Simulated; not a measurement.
# Al4I2La4, PBE: a self-consistent calculation at fixed positions

Program: an electronic-structure code (development build), plane waves with its own PAW datasets. The cell is a slab in vacuum. It was generated, and needn't be a real material.

## Input

Lengths are in Å, energies in eV and positions fractional. Keys for the starting density, mixing and convergence are left out.

```yaml
crystal:
  lattice:
    - [4.35306, 0.0, 0.0]
    - [-0.787569, -17.550883, 0.0]
    - [0.0, 0.0, 19.69518287]
  atoms:
    - { symbol: Al, position: [0.416657, 0.006831, 0.5003126] }
    - { symbol: Al, position: [0.942309, 0.514668, 0.55981825] }
    - { symbol: Al, position: [0.403206, 0.493451, 0.49724066] }
    - { symbol: Al, position: [0.934909, 0.99967, 0.5631358] }
    - { symbol: I, position: [0.933108, 0.258583, 0.56842239] }
    - { symbol: I, position: [0.424993, 0.75564, 0.49840645] }
    - { symbol: La, position: [0.932519, 0.119829, 0.43157761] }
    - { symbol: La, position: [0.944868, 0.61809, 0.43415715] }
    - { symbol: La, position: [0.915347, 0.378483, 0.43613617] }
    - { symbol: La, position: [0.918508, 0.880037, 0.43239613] }
kpoints:
  mp_grid: { grid: [4, 1, 1], shift: [0.0, 0.0, 0.0] }
magnetization:
  spin_polarized: false
scf:
  occupations: { method: gaussian, width: 0.0422 }
  lower_state_search: "off"
hamiltonian:
  pseudopotentials: { kind: paw }
  xc: pbe
efield:
  axis: 3
  dipole_correction: true
  amplitude: -0.134
basis:
  ecutwfc: 420
```

## Result

- Free energy: -42172.9911 eV per cell, -4217.2991 eV per atom (its zero depends on the PAW datasets)
- Energy extrapolated to zero smearing: -42172.9775 eV per cell
- Valence electrons: 90
- k-points at the start of the run: 3
- Spin: not polarised

Electrons near each atom are the smooth valence density's integral over a sphere (radii in Å: Al 1.40, I 1.40, La 1.40). The spheres may overlap, only waves up to 11 Å⁻¹ are summed, and the values aren't ionic charges.

| Atom | Electrons |
|---|---|
| Al 1 | 2.07 |
| Al 2 | 1.93 |
| Al 3 | 2.09 |
| Al 4 | 1.91 |
| I 5 | 15.04 |
| I 6 | 15.10 |
| La 7 | 8.11 |
| La 8 | 8.17 |
| La 9 | 8.12 |
| La 10 | 8.15 |

Long-wave Fourier components of the smooth valence density, as the integral over the cell of the density times exp(-iG·r), in electrons:

| h k l | d, Å | Re | Im |
|---|---|---|---|
| 0 0 1 | 19.695 | -82.2 | -8.07 |
| 0 1 0 | 17.551 | -0.31 | -0.20 |
| 0 1 1 | 13.103 | 7.29 | -1.82 |
| 0 1 -1 | 13.103 | -6.55 | -0.76 |
| 0 0 2 | 9.848 | 62.0 | 13.3 |
| 0 2 0 | 8.775 | -19.0 | 2.40 |
| 0 1 2 | 8.588 | -12.6 | 6.11 |
| 0 1 -2 | 8.588 | 11.6 | 4.43 |
| 0 2 1 | 8.016 | 17.4 | -7.99 |
| 0 2 -1 | 8.016 | 18.8 | 3.37 |
| 0 0 3 | 6.565 | -36.5 | -14.5 |
| 0 2 2 | 6.552 | -14.4 | 12.1 |
| 0 2 -2 | 6.552 | -16.7 | -7.96 |
| 0 1 3 | 6.149 | 15.0 | -11.2 |

This state isn't known to be the ground state.
